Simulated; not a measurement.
# Cs3GaF6, r2SCAN: a self-consistent calculation at fixed positions

Program: an electronic-structure code (development build), plane waves with its own PAW datasets. The cell matches entry 7713196 of the Crystallography Open Database, at 1.010 times its volume per atom.

## Input

Lengths are in Å, energies in eV and positions fractional. Keys for the starting density, mixing and convergence are left out.

```yaml
crystal:
  lattice:
    - [0.0, 4.739888, 4.739888]
    - [4.739888, 0.0, 4.739888]
    - [4.739888, 4.739888, 0.0]
  atoms:
    - { symbol: Cs, position: [0.75, 0.75, 0.75] }
    - { symbol: Cs, position: [0.25, 0.25, 0.25] }
    - { symbol: Cs, position: [0.0, 0.0, 0.0] }
    - { symbol: Ga, position: [0.5, 0.5, 0.5] }
    - { symbol: F, position: [0.2965, 0.7035, 0.7035] }
    - { symbol: F, position: [0.7035, 0.2965, 0.7035] }
    - { symbol: F, position: [0.7035, 0.2965, 0.2965] }
    - { symbol: F, position: [0.2965, 0.7035, 0.2965] }
    - { symbol: F, position: [0.7035, 0.7035, 0.2965] }
    - { symbol: F, position: [0.2965, 0.2965, 0.7035] }
kpoints:
  mp_grid: { grid: [4, 4, 4], shift: [0.0, 0.0, 0.0] }
magnetization:
  spin_polarized: false
scf:
  occupations: { method: fermi_dirac }
  lower_state_search: "off"
hamiltonian:
  pseudopotentials: { kind: paw }
  xc: r2scan
total_charge: 2
basis:
  ecutwfc: 500
```

## Result

- Free energy: -25721.6899 eV per cell, -2572.1690 eV per atom (its zero depends on the PAW datasets)
- Energy extrapolated to zero smearing: -25721.4471 eV per cell
- Valence electrons: 80
- k-points at the start of the run: 8
- Spin: not polarised

Electrons near each atom are the smooth valence density's integral over a sphere (radii in Å: Cs 1.40, Ga 1.40, F 0.96). The spheres may overlap, only waves up to 11 Å⁻¹ are summed, and the values aren't ionic charges.

| Atom | Electrons |
|---|---|
| Cs 1 | 6.63 |
| Cs 2 | 6.63 |
| Cs 3 | 6.58 |
| Ga 4 | 12.82 |
| F 5 | 6.59 |
| F 6 | 6.59 |
| F 7 | 6.59 |
| F 8 | 6.59 |
| F 9 | 6.59 |
| F 10 | 6.59 |

Long-wave Fourier components of the smooth valence density, as its integral over the cell times exp(-iG·r), in electrons:

| h k l | d, Å | Re | Im |
|---|---|---|---|
| 0 0 1 | 5.473 | -16.2 | 0.00 |
| 0 1 0 | 5.473 | -16.2 | 0.00 |
| 1 0 0 | 5.473 | -16.2 | 0.00 |
| 1 1 1 | 5.473 | -16.2 | 0.00 |
| 0 1 1 | 4.740 | 19.9 | 0.00 |
| 1 0 1 | 4.740 | 19.9 | 0.00 |
| 1 1 0 | 4.740 | 19.9 | 0.00 |
| 0 1 -1 | 3.352 | 12.6 | 0.00 |
| 1 0 -1 | 3.352 | 12.6 | 0.00 |
| 1 1 2 | 3.352 | 12.6 | 0.00 |
| 1 2 1 | 3.352 | 12.6 | 0.00 |
| 1 -1 0 | 3.352 | 12.6 | 0.00 |
| 2 1 1 | 3.352 | 12.6 | 0.00 |
| 0 1 2 | 2.858 | -3.95 | 0.00 |

This state isn't known to be the ground state.
